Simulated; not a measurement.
# TeO2Tb2, r2SCAN with spin-orbit coupling: a self-consistent calculation at fixed positions

Program: an electronic-structure code (development build), plane waves with its own PAW datasets. The cell is strained, with displaced atoms. It was generated, and needn't be a real material.

## Input

Lengths are in Å, energies in eV and positions fractional. Keys for the starting density, mixing and convergence are left out.

```yaml
crystal:
  lattice:
    - [-0.001717, 4.018508, 0.000149]
    - [4.006956, -0.001717, -0.002818]
    - [2.007074, 2.008159, -6.357027]
  atoms:
    - { symbol: Te, position: [0.970457, 0.928403, 0.02813] }
    - { symbol: O, position: [0.232085, 0.734796, 0.496882] }
    - { symbol: O, position: [0.700662, 0.305506, 0.520769] }
    - { symbol: Tb, position: [0.343012, 0.380439, 0.321609], spin: 6, spin_axis: [0.28828, 0.28844, -0.91307] }
    - { symbol: Tb, position: [0.654702, 0.653109, 0.689857], spin: -6, spin_axis: [0.28828, 0.28844, -0.91307] }
kpoints:
  mp_grid: { grid: [5, 5, 3], shift: [0.5, 0.0, 0.5] }
magnetization:
  noncollinear: true
  spin_orbit: true
scf:
  occupations: { method: cold, width: 0.036 }
hamiltonian:
  pseudopotentials: { kind: paw_fr }
  xc: r2scan
basis:
  ecutwfc: 500
```

## Result

- Free energy: -28005.2515 eV per cell, -5601.0503 eV per atom (its zero depends on the PAW datasets)
- Energy extrapolated to zero smearing: -28005.2515 eV per cell
- Valence electrons: 66
- k-points at the start of the run: 75
- Spin: spinor wavefunctions
- Total spin moment of the cell: about (0.0, 0.0, 0.0) μB

Electrons near each atom are the smooth valence density's integral over a sphere (radii in Å: Te 1.40, O 0.95, Tb 1.40). The spheres may overlap, only waves up to 11 Å⁻¹ are summed, and the values aren't ionic charges. The spin moments are the program's own, under a smooth weight round each atom that overlaps its neighbours', so an atom can show some of a neighbour's spin and they needn't add up to the total.

| Atom | Electrons | Spin moment (x, y, z), μB |
|---|---|---|
| Te 1 | 14.25 | 0.00, 0.00, 0.00 |
| O 2 | 5.76 | 0.02, 0.02, -0.06 |
| O 3 | 5.77 | -0.03, -0.03, 0.08 |
| Tb 4 | 16.79 | 1.65, 1.65, -5.22 |
| Tb 5 | 16.79 | -1.65, -1.65, 5.23 |

Long-wave Fourier components of the smooth valence density, as its integral over the cell times exp(-iG·r), in electrons:

| h k l | d, Å | Re | Im |
|---|---|---|---|
| 0 0 1 | 6.356 | -10.8 | -1.38 |
| 1 0 0 | 3.832 | -4.80 | 1.77 |
| 1 0 1 | 3.832 | -2.76 | 0.58 |
| 0 1 1 | 3.823 | 2.58 | 4.22 |
| 0 1 0 | 3.820 | -9.51 | 7.14 |
| 0 0 2 | 3.178 | 2.42 | -3.33 |
| 1 0 -1 | 2.916 | 32.3 | 4.64 |
| 1 0 2 | 2.916 | 31.8 | -2.91 |
| 0 1 2 | 2.913 | 28.1 | -2.29 |
| 0 1 -1 | 2.909 | 30.2 | 3.80 |
| 1 -1 0 | 2.839 | 22.4 | -2.66 |
| 1 1 1 | 2.836 | 20.9 | 0.76 |
| 1 -1 -1 | 2.593 | 4.81 | 0.69 |
| 1 1 2 | 2.591 | 5.02 | 3.86 |

This state isn't known to be the ground state. An open f shell has many self-consistent states, and a run often ends in a higher one.
